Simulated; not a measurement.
# Ta4Ni2, PBEsol: a self-consistent calculation at fixed positions

Program: an electronic-structure code (development build), plane waves with its own PAW datasets. The cell is strained, with displaced atoms. It was generated, and needn't be a real material.

## Input

Lengths are in Å, energies in eV and positions fractional. Keys for the starting density, mixing and convergence are left out.

```yaml
crystal:
  lattice:
    - [0.035946, -0.020863, 4.800109]
    - [3.11307, -3.159865, 2.436295]
    - [3.107276, 3.190016, -2.390433]
  atoms:
    - { symbol: Ta, position: [0.663879, 0.499519, 0.822546] }
    - { symbol: Ta, position: [0.165787, 0.182323, 0.507408] }
    - { symbol: Ta, position: [0.347701, 0.487903, 0.181472] }
    - { symbol: Ta, position: [0.837741, 0.818133, 0.49994] }
    - { symbol: Ni, position: [0.263799, 0.986702, 0.99775] }
    - { symbol: Ni, position: [0.750429, 0.000741, 0.006663] }
kpoints:
  mp_grid: { grid: [5, 4, 4], shift: [0.0, 0.5, 0.0] }
magnetization:
  spin_polarized: false
scf:
  occupations: { method: fermi_dirac }
  lower_state_search: "off"
hamiltonian:
  pseudopotentials: { kind: paw }
  xc: pbesol
basis:
  ecutwfc: 420
```

## Result

- Free energy: -50837.4071 eV per cell, -8472.9012 eV per atom (its zero depends on the PAW datasets)
- Energy extrapolated to zero smearing: -50837.3130 eV per cell
- Valence electrons: 88
- k-points at the start of the run: 40
- Spin: not polarised

Electrons near each atom are the smooth valence density's integral over a sphere (radii in Å: Ta 1.40, Ni 1.38). The spheres may overlap, only waves up to 11 Å⁻¹ are summed, and the values aren't ionic charges.

| Atom | Electrons |
|---|---|
| Ta 1 | 11.27 |
| Ta 2 | 11.27 |
| Ta 3 | 11.27 |
| Ta 4 | 11.27 |
| Ni 5 | 18.25 |
| Ni 6 | 18.25 |

Long-wave Fourier components of the smooth valence density, as its integral over the cell times exp(-iG·r), in electrons:

| h k l | d, Å | Re | Im |
|---|---|---|---|
| 0 0 1 | 4.458 | 20.7 | -0.10 |
| 0 1 0 | 4.415 | 20.4 | 0.49 |
| 1 1 -1 | 3.840 | -0.87 | -0.06 |
| 1 1 0 | 3.828 | -0.83 | 0.15 |
| 1 0 0 | 3.808 | -1.79 | 0.29 |
| 1 0 -1 | 3.773 | -2.30 | -0.25 |
| 0 1 -1 | 3.164 | 16.3 | 1.07 |
| 0 1 1 | 3.110 | 15.9 | 0.67 |
| 1 2 -1 | 2.440 | 15.8 | 0.43 |
| 1 1 -2 | 2.440 | -16.1 | -0.48 |
| 1 0 1 | 2.438 | -14.8 | 0.66 |
| 1 1 1 | 2.430 | 16.1 | -0.31 |
| 1 2 0 | 2.424 | -13.1 | -0.03 |
| 1 0 -2 | 2.410 | 12.5 | 0.12 |

This state isn't known to be the ground state.
